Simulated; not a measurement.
# Ga4Ru12B8, a composed functional: a self-consistent calculation at fixed positions

Program: an electronic-structure code (development build), plane waves with its own PAW datasets. The cell is a crystal's, with a point defect. It was generated, and needn't be a real material.

## Input

Lengths are in Å, energies in eV and positions fractional. Keys for the starting density, mixing and convergence are left out.

```yaml
crystal:
  lattice:
    - [2.542721, 4.474998, -2.816916]
    - [-2.546766, 4.418848, 2.723213]
    - [5.153106, -0.060821, 5.598977]
  atoms:
    - { symbol: Ga, position: [0.005514, 0.999539, 0.994654] }
    - { symbol: Ga, position: [0.508617, 0.496047, 0.502132] }
    - { symbol: Ru, position: [0.261308, 0.748157, 0.747884] }
    - { symbol: Ga, position: [0.764732, 0.247016, 0.235625] }
    - { symbol: Ru, position: [0.129323, 0.874681, 0.370502] }
    - { symbol: Ru, position: [0.616878, 0.375057, 0.873556] }
    - { symbol: Ru, position: [0.367127, 0.618047, 0.121582] }
    - { symbol: Ru, position: [0.873424, 0.123884, 0.635661] }
    - { symbol: Ru, position: [0.256792, 0.251719, 0.254062] }
    - { symbol: Ru, position: [0.998073, 0.490862, 0.490088] }
    - { symbol: Ru, position: [0.722648, 0.744511, 0.734616] }
    - { symbol: Ru, position: [0.502939, 0.001201, 0.985749] }
    - { symbol: Ga, position: [0.99264, 0.49591, 0.005279] }
    - { symbol: Ru, position: [0.484929, 0.999159, 0.49817] }
    - { symbol: Ru, position: [0.254832, 0.249203, 0.756875] }
    - { symbol: Ru, position: [0.766625, 0.751106, 0.249675] }
    - { symbol: B, position: [0.07927, 0.585023, 0.247341] }
    - { symbol: B, position: [0.578492, 0.066276, 0.748327] }
    - { symbol: B, position: [0.323141, 0.34165, 0.994938] }
    - { symbol: B, position: [0.846333, 0.8427, 0.501078] }
    - { symbol: B, position: [0.153214, 0.181718, 0.495707] }
    - { symbol: B, position: [0.661265, 0.664438, 0.992115] }
    - { symbol: B, position: [0.41141, 0.933285, 0.252074] }
    - { symbol: B, position: [0.917051, 0.419421, 0.759013] }
kpoints:
  mp_grid: { grid: [3, 3, 3], shift: [0.0, 0.0, 0.0] }
magnetization:
  spin_polarized: false
scf:
  occupations: { method: fermi_dirac }
  lower_state_search: "off"
hamiltonian:
  pseudopotentials: { kind: paw }
  xc: { exchange: r2scan, correlation: pbesol }
basis:
  ecutwfc: 500
```

## Result

- Free energy: -87206.5849 eV per cell, -3633.6077 eV per atom (its zero depends on the PAW datasets)
- Energy extrapolated to zero smearing: -87206.3785 eV per cell
- Valence electrons: 268
- k-points at the start of the run: 14
- Spin: not polarised

Electrons near each atom are the smooth valence density's integral over a sphere (radii in Å: Ga 1.40, Ru 1.40, B 1.15). The spheres may overlap, only waves up to 11 Å⁻¹ are summed, and the values aren't ionic charges.

| Atom | Electrons |
|---|---|
| Ga 1 | 11.97 |
| Ga 2 | 11.98 |
| Ru 3 | 15.03 |
| Ga 4 | 11.98 |
| Ru 5 | 16.23 |
| Ru 6 | 16.23 |
| Ru 7 | 16.08 |
| Ru 8 | 16.10 |
| Ru 9 | 16.29 |
| Ru 10 | 16.19 |
| Ru 11 | 16.27 |
| Ru 12 | 16.19 |
| Ga 13 | 13.24 |
| Ru 14 | 16.21 |
| Ru 15 | 16.24 |
| Ru 16 | 16.10 |
| B 17 | 4.06 |
| B 18 | 4.16 |
| B 19 | 3.96 |
| B 20 | 3.78 |
| B 21 | 4.02 |
| B 22 | 3.77 |
| B 23 | 3.86 |
| B 24 | 3.69 |

Long-wave Fourier components of the smooth valence density, as its integral over the cell times exp(-iG·r), in electrons:

| h k l | d, Å | Re | Im |
|---|---|---|---|
| 0 0 1 | 7.582 | -1.61 | 3.80 |
| 1 0 0 | 5.770 | -3.99 | -4.07 |
| 0 1 0 | 5.693 | 1.53 | 0.48 |
| 1 0 -1 | 4.765 | -2.18 | 8.06 |
| 0 1 1 | 4.675 | -0.24 | -0.28 |
| 1 1 0 | 4.446 | -12.0 | -3.22 |
| 0 1 -1 | 4.439 | -11.9 | -4.13 |
| 1 0 1 | 4.436 | -15.5 | -7.80 |
| 1 1 -1 | 3.861 | -0.30 | -0.10 |
| 1 1 1 | 3.811 | 7.67 | 5.53 |
| 0 0 2 | 3.791 | -4.60 | 1.37 |
| 1 -1 0 | 3.748 | 0.14 | 0.35 |
| 1 -1 -1 | 3.477 | 3.73 | 1.15 |
| 1 0 -2 | 3.282 | -6.06 | 1.48 |

This state isn't known to be the ground state.
